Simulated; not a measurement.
# FCd2Tl3O6, PBE with spin-orbit coupling: a self-consistent calculation at fixed positions

Program: an electronic-structure code (development build), plane waves with its own PAW datasets. The cell is a known structure type with other elements put in, at an estimated volume. It was generated, and needn't be a real material.

## Input

Lengths are in Å, energies in eV and positions fractional. Keys for the starting density, mixing and convergence are left out.

```yaml
crystal:
  lattice:
    - [2.918452, 5.041712, 0.0]
    - [2.918452, -5.041712, 0.0]
    - [2.000699, 0.0, -5.511829]
  atoms:
    - { symbol: F, position: [0.0, 0.0, 0.0] }
    - { symbol: Cd, position: [0.66744, 0.33256, 0.0] }
    - { symbol: Cd, position: [0.33256, 0.66744, 0.0] }
    - { symbol: Tl, position: [0.5, 0.5, 0.5] }
    - { symbol: Tl, position: [0.8322, 0.1678, 0.5] }
    - { symbol: Tl, position: [0.1678, 0.8322, 0.5] }
    - { symbol: O, position: [0.6362, 0.9292, 0.2153] }
    - { symbol: O, position: [0.0708, 0.3638, 0.7847] }
    - { symbol: O, position: [0.3638, 0.0708, 0.7847] }
    - { symbol: O, position: [0.9292, 0.6362, 0.2153] }
    - { symbol: O, position: [0.7788, 0.7788, 0.7946] }
    - { symbol: O, position: [0.2212, 0.2212, 0.2054] }
kpoints:
  mp_grid: { grid: [4, 4, 3], shift: [0.0, 0.0, 0.0] }
magnetization:
  noncollinear: true
  spin_orbit: true
scf:
  occupations: { method: fermi_dirac }
hamiltonian:
  pseudopotentials: { kind: paw_fr }
  xc: pbe
basis:
  ecutwfc: 420
```

## Result

- Free energy: -55151.4684 eV per cell, -4595.9557 eV per atom (its zero depends on the PAW datasets)
- Energy extrapolated to zero smearing: -55151.4173 eV per cell
- Valence electrons: 122
- k-points at the start of the run: 17
- Spin: spinor wavefunctions, with every site's spin moment under 0.01 μB

Electrons near each atom are the smooth valence density's integral over a sphere (radii in Å: F 0.96, Cd 1.40, Tl 1.40, O 0.95). The spheres may overlap, only waves up to 11 Å⁻¹ are summed, and the values aren't ionic charges.

| Atom | Electrons |
|---|---|
| F 1 | 6.49 |
| Cd 2 | 18.63 |
| Cd 3 | 18.63 |
| Tl 4 | 11.19 |
| Tl 5 | 11.18 |
| Tl 6 | 11.18 |
| O 7 | 5.45 |
| O 8 | 5.45 |
| O 9 | 5.45 |
| O 10 | 5.45 |
| O 11 | 5.45 |
| O 12 | 5.45 |

Long-wave Fourier components of the smooth valence density, as its integral over the cell times exp(-iG·r), in electrons:

| h k l | d, Å | Re | Im |
|---|---|---|---|
| 0 0 1 | 5.512 | 17.9 | 0.00 |
| 1 -1 0 | 5.042 | -6.06 | 0.00 |
| 0 1 0 | 4.819 | -5.79 | 0.00 |
| 1 0 0 | 4.819 | -5.79 | 0.00 |
| 0 1 1 | 4.327 | -6.37 | 0.00 |
| 1 0 1 | 4.327 | -6.37 | 0.00 |
| 1 -1 1 | 3.720 | -7.63 | 0.00 |
| 1 -1 -1 | 3.720 | -7.63 | 0.00 |
| 0 1 -1 | 3.186 | -9.16 | 0.00 |
| 1 0 -1 | 3.186 | -9.16 | 0.00 |
| 1 1 1 | 2.879 | 9.79 | 0.00 |
| 1 -2 0 | 2.866 | 9.95 | 0.00 |
| 2 -1 0 | 2.866 | 9.95 | 0.00 |
| 0 1 2 | 2.778 | -10.9 | 0.00 |

This state isn't known to be the ground state.
